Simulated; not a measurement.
# P2O7Cu2, PBE: a self-consistent calculation at fixed positions

Program: an electronic-structure code (development build), plane waves with its own PAW datasets. The cell is disordered. It was generated, and needn't be a real material.

## Input

Lengths are in Å, energies in eV and positions fractional. Keys for the starting density, mixing and convergence are left out.

```yaml
crystal:
  lattice:
    - [5.414126, -1.296878, -0.825241]
    - [-0.243839, 4.074677, 0.537536]
    - [0.263359, 0.53653, 5.599082]
  atoms:
    - { symbol: P, position: [0.189871, 0.948616, 0.984521] }
    - { symbol: P, position: [0.752774, 0.767676, 0.169091] }
    - { symbol: O, position: [0.423863, 0.598486, 0.93504] }
    - { symbol: O, position: [0.104932, 0.795978, 0.367592] }
    - { symbol: O, position: [0.417277, 0.276016, 0.235758] }
    - { symbol: O, position: [0.997417, 0.298531, 0.173732] }
    - { symbol: O, position: [0.090617, 0.502974, 0.799898] }
    - { symbol: O, position: [0.387207, 0.698131, 0.294643] }
    - { symbol: O, position: [0.357955, 0.802468, 0.608928] }
    - { symbol: Cu, position: [0.904254, 0.04506, 0.58438] }
    - { symbol: Cu, position: [0.556301, 0.37601, 0.638863] }
kpoints:
  mp_grid: { grid: [4, 5, 4], shift: [0.5, 0.5, 0.5] }
magnetization:
  spin_polarized: false
scf:
  occupations: { method: fermi_dirac }
  lower_state_search: "off"
hamiltonian:
  pseudopotentials: { kind: paw }
  xc: pbe
basis:
  ecutwfc: 420
```

## Result

- Free energy: -18704.9042 eV per cell, -1700.4458 eV per atom (its zero depends on the PAW datasets)
- Energy extrapolated to zero smearing: -18704.7994 eV per cell
- Valence electrons: 90
- k-points at the start of the run: 40
- Spin: not polarised

Electrons near each atom are the smooth valence density's integral over a sphere (radii in Å: P 1.39, O 0.95, Cu 1.40). The spheres may overlap, only waves up to 11 Å⁻¹ are summed, and the values aren't ionic charges.

| Atom | Electrons |
|---|---|
| P 1 | 4.11 |
| P 2 | 4.17 |
| O 3 | 5.41 |
| O 4 | 5.42 |
| O 5 | 5.37 |
| O 6 | 5.36 |
| O 7 | 5.35 |
| O 8 | 5.39 |
| O 9 | 5.33 |
| Cu 10 | 18.06 |
| Cu 11 | 18.08 |

Long-wave Fourier components of the smooth valence density, as its integral over the cell times exp(-iG·r), in electrons:

| h k l | d, Å | Re | Im |
|---|---|---|---|
| 0 0 1 | 5.481 | -20.6 | 10.5 |
| 1 0 0 | 5.352 | -3.26 | -3.01 |
| 1 0 -1 | 3.949 | 7.44 | -5.66 |
| 0 1 0 | 3.847 | -3.24 | -5.17 |
| 1 0 1 | 3.720 | -9.04 | -13.3 |
| 1 -1 0 | 3.659 | 10.5 | 5.06 |
| 0 1 1 | 3.484 | -3.76 | 1.21 |
| 1 -1 -1 | 3.421 | -7.46 | -0.17 |
| 0 1 -1 | 2.895 | -16.8 | 7.29 |
| 1 1 0 | 2.771 | 32.4 | 7.78 |
| 1 -1 1 | 2.768 | -4.85 | 7.65 |
| 0 0 2 | 2.741 | -4.93 | -23.1 |
| 2 0 0 | 2.676 | 24.3 | 10.2 |
| 1 1 1 | 2.589 | -27.4 | 5.78 |

This state isn't known to be the ground state.
